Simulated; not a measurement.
# Fe2HoB2, PBE: a self-consistent calculation at fixed positions

Program: an electronic-structure code (development build), plane waves with its own PAW datasets. The cell is a known structure type with other elements put in, then strained and with its atoms displaced. It was generated, and needn't be a real material.

## Input

Lengths are in Å, energies in eV and positions fractional. Keys for the starting density, mixing and convergence are left out.

```yaml
crystal:
  lattice:
    - [0.021724, 3.558242, -0.059443]
    - [3.614862, 0.021724, 0.021192]
    - [1.789742, 1.870071, -4.644308]
  atoms:
    - { symbol: Fe, position: [0.819851, 0.274686, 0.452966] }
    - { symbol: Fe, position: [0.275176, 0.691494, 0.503618] }
    - { symbol: Ho, position: [0.064966, 0.994097, 0.976186] }
    - { symbol: B, position: [0.332863, 0.385979, 0.235507] }
    - { symbol: B, position: [0.636956, 0.5913, 0.734169] }
kpoints:
  mp_grid: { grid: [6, 5, 4], shift: [0.0, 0.5, 0.5] }
magnetization:
  spin_polarized: false
scf:
  occupations: { method: fermi_dirac }
  lower_state_search: "off"
hamiltonian:
  pseudopotentials: { kind: paw }
  xc: pbe
basis:
  ecutwfc: 420
```

## Result

- Free energy: -20590.1209 eV per cell, -4118.0242 eV per atom (its zero depends on the PAW datasets)
- Energy extrapolated to zero smearing: -20589.7536 eV per cell
- Valence electrons: 59
- k-points at the start of the run: 60
- Spin: not polarised

Electrons near each atom are the smooth valence density's integral over a sphere (radii in Å: Fe 1.40, Ho 1.40, B 1.15). The spheres may overlap, only waves up to 11 Å⁻¹ are summed, and the values aren't ionic charges.

| Atom | Electrons |
|---|---|
| Fe 1 | 16.51 |
| Fe 2 | 16.33 |
| Ho 3 | 19.12 |
| B 4 | 3.23 |
| B 5 | 2.88 |

Long-wave Fourier components of the smooth valence density, as its integral over the cell times exp(-iG·r), in electrons:

| h k l | d, Å | Re | Im |
|---|---|---|---|
| 0 0 1 | 4.623 | -10.1 | -1.16 |
| 0 1 0 | 3.381 | 5.67 | -0.33 |
| 1 0 1 | 3.358 | 12.0 | -4.36 |
| 0 1 1 | 3.352 | 14.8 | 3.00 |
| 1 0 0 | 3.282 | 14.7 | -6.96 |
| 1 1 1 | 2.551 | -6.33 | -0.90 |
| 1 -1 0 | 2.519 | -6.04 | 3.02 |
| 1 0 2 | 2.369 | 8.68 | -0.79 |
| 0 1 -1 | 2.360 | 20.1 | -1.52 |
| 0 1 2 | 2.331 | 12.7 | 4.38 |
| 0 0 2 | 2.312 | 26.2 | 7.79 |
| 1 0 -1 | 2.291 | 5.45 | -3.32 |
| 1 1 2 | 2.248 | 29.1 | 0.69 |
| 1 -1 1 | 2.243 | 27.8 | -7.83 |

This state isn't known to be the ground state.
